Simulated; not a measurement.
# Se2CrK, PBE with spin-orbit coupling: a self-consistent calculation at fixed positions

Program: an electronic-structure code (development build), plane waves with its own PAW datasets. The cell is strained, with displaced atoms. It was generated, and needn't be a real material.

## Input

Lengths are in Å, energies in eV and positions fractional. Keys for the starting density, mixing and convergence are left out.

```yaml
crystal:
  lattice:
    - [0.040897, 3.746642, -0.041585]
    - [3.210233, -1.8379, 0.0329]
    - [-1.082082, 1.942402, -7.207381]
  atoms:
    - { symbol: Se, position: [0.722862, 0.749444, 0.16744] }
    - { symbol: Se, position: [0.277216, 0.297354, 0.807565] }
    - { symbol: Cr, position: [0.452303, 0.873389, 0.001965], spin: 3, spin_axis: [-0.14346, 0.25753, -0.95556] }
    - { symbol: K, position: [0.924722, 0.404101, 0.481641] }
kpoints:
  mp_grid: { grid: [6, 6, 3], shift: [0.0, 0.0, 0.0] }
magnetization:
  noncollinear: true
  spin_orbit: true
scf:
  occupations: { method: methfessel_paxton, width: 0.1203 }
hamiltonian:
  pseudopotentials: { kind: paw_fr }
  xc: pbe
basis:
  ecutwfc: 420
```

## Result

- Free energy: -15855.2039 eV per cell, -3963.8010 eV per atom (its zero depends on the PAW datasets)
- Energy extrapolated to zero smearing: -15855.2045 eV per cell
- Valence electrons: 55
- k-points at the start of the run: 108
- Spin: spinor wavefunctions
- Total spin moment of the cell: about (0.2, 0.3, -3.0) μB

Electrons near each atom are the smooth valence density's integral over a sphere (radii in Å: Se 1.40, Cr 1.40, K 1.40). The spheres may overlap, only waves up to 11 Å⁻¹ are summed, and the values aren't ionic charges. The spin moments are the program's own, under a smooth weight round each atom that overlaps its neighbours', so an atom can show some of a neighbour's spin and they needn't add up to the total.

| Atom | Electrons | Spin moment (x, y, z), μB |
|---|---|---|
| Se 1 | 15.48 | 0.01, 0.01, -0.09 |
| Se 2 | 15.29 | 0.00, 0.01, -0.04 |
| Cr 3 | 13.86 | 0.20, 0.27, -2.52 |
| K 4 | 7.92 | 0.00, 0.00, -0.01 |

Long-wave Fourier components of the smooth valence density, as its integral over the cell times exp(-iG·r), in electrons:

| h k l | d, Å | Re | Im |
|---|---|---|---|
| 0 0 1 | 7.181 | 17.7 | -0.05 |
| 0 0 2 | 3.591 | 0.64 | -1.36 |
| 1 0 0 | 3.227 | -8.51 | -0.43 |
| 0 1 0 | 3.191 | -1.02 | 4.43 |
| 1 -1 1 | 3.185 | 6.71 | 6.94 |
| 1 0 1 | 3.144 | 4.76 | -4.22 |
| 0 1 -1 | 3.100 | -9.69 | 14.2 |
| 1 -1 0 | 3.057 | 8.45 | 8.52 |
| 1 -1 2 | 2.786 | -24.7 | 0.12 |
| 1 0 -1 | 2.777 | -32.8 | -2.82 |
| 0 1 1 | 2.761 | 26.9 | 8.18 |
| 1 0 2 | 2.626 | 12.2 | 3.20 |
| 0 1 -2 | 2.594 | -10.8 | 8.63 |
| 1 -1 -1 | 2.546 | 4.60 | 3.49 |

This state isn't known to be the ground state.
